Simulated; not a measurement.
# Sr3As3Na3, PBE: a self-consistent calculation at fixed positions

Program: an electronic-structure code (development build), plane waves with its own PAW datasets. The cell matches entry 8104016 of the Crystallography Open Database, at 0.974 times its volume per atom.

## Input

Lengths are in Å, energies in eV and positions fractional. Keys for the starting density, mixing and convergence are left out.

```yaml
crystal:
  lattice:
    - [3.880079, 6.720491, 0.0]
    - [-3.880079, 6.720491, 0.0]
    - [0.0, 0.0, 4.544683]
  atoms:
    - { symbol: Sr, position: [0.58365, 0.41635, 0.5] }
    - { symbol: Sr, position: [0.41635, 0.0, 0.5] }
    - { symbol: Sr, position: [0.0, 0.58365, 0.5] }
    - { symbol: As, position: [0.0, 0.0, 0.5] }
    - { symbol: As, position: [0.33333, 0.33334, 0.0] }
    - { symbol: As, position: [0.66667, 0.66666, 0.0] }
    - { symbol: Na, position: [0.24098, 0.75902, 0.0] }
    - { symbol: Na, position: [0.75902, 0.0, 0.0] }
    - { symbol: Na, position: [0.0, 0.24098, 0.0] }
kpoints:
  mp_grid: { grid: [3, 3, 4], shift: [0.0, 0.0, 0.0] }
magnetization:
  spin_polarized: false
scf:
  occupations: { method: methfessel_paxton, width: 0.2103 }
  lower_state_search: "off"
hamiltonian:
  pseudopotentials: { kind: paw }
  xc: pbe
basis:
  ecutwfc: 420
```

## Result

- Free energy: -29668.1459 eV per cell, -3296.4607 eV per atom (its zero depends on the PAW datasets)
- Energy extrapolated to zero smearing: -29668.1459 eV per cell
- Valence electrons: 102
- k-points at the start of the run: 9
- Spin: not polarised

Electrons near each atom are the smooth valence density's integral over a sphere (radii in Å: Sr 1.40, As 1.40, Na 1.40). The spheres may overlap, only waves up to 11 Å⁻¹ are summed, and the values aren't ionic charges.

| Atom | Electrons |
|---|---|
| Sr 1 | 8.04 |
| Sr 2 | 8.04 |
| Sr 3 | 8.04 |
| As 4 | 14.07 |
| As 5 | 14.07 |
| As 6 | 14.07 |
| Na 7 | 8.38 |
| Na 8 | 8.38 |
| Na 9 | 8.38 |

Long-wave Fourier components of the smooth valence density, as its integral over the cell times exp(-iG·r), in electrons:

| h k l | d, Å | Re | Im |
|---|---|---|---|
| 1 0 0 | 6.721 | 3.21 | 0.00 |
| 0 1 0 | 6.721 | 3.21 | 0.00 |
| 1 1 0 | 6.721 | 3.21 | 0.00 |
| 0 0 1 | 4.545 | 15.5 | 0.00 |
| 1 2 0 | 3.880 | 21.7 | 2.55 |
| 1 -1 0 | 3.880 | 21.7 | 2.55 |
| 2 1 0 | 3.880 | 21.7 | -2.55 |
| 0 1 1 | 3.765 | -10.9 | 0.00 |
| 0 1 -1 | 3.765 | -10.9 | 0.00 |
| 1 0 1 | 3.765 | -10.9 | 0.00 |
| 1 0 -1 | 3.765 | -10.9 | 0.00 |
| 1 1 1 | 3.765 | -10.9 | 0.00 |
| 1 1 -1 | 3.765 | -10.9 | 0.00 |
| 2 0 0 | 3.360 | 3.58 | 0.00 |

This state isn't known to be the ground state.
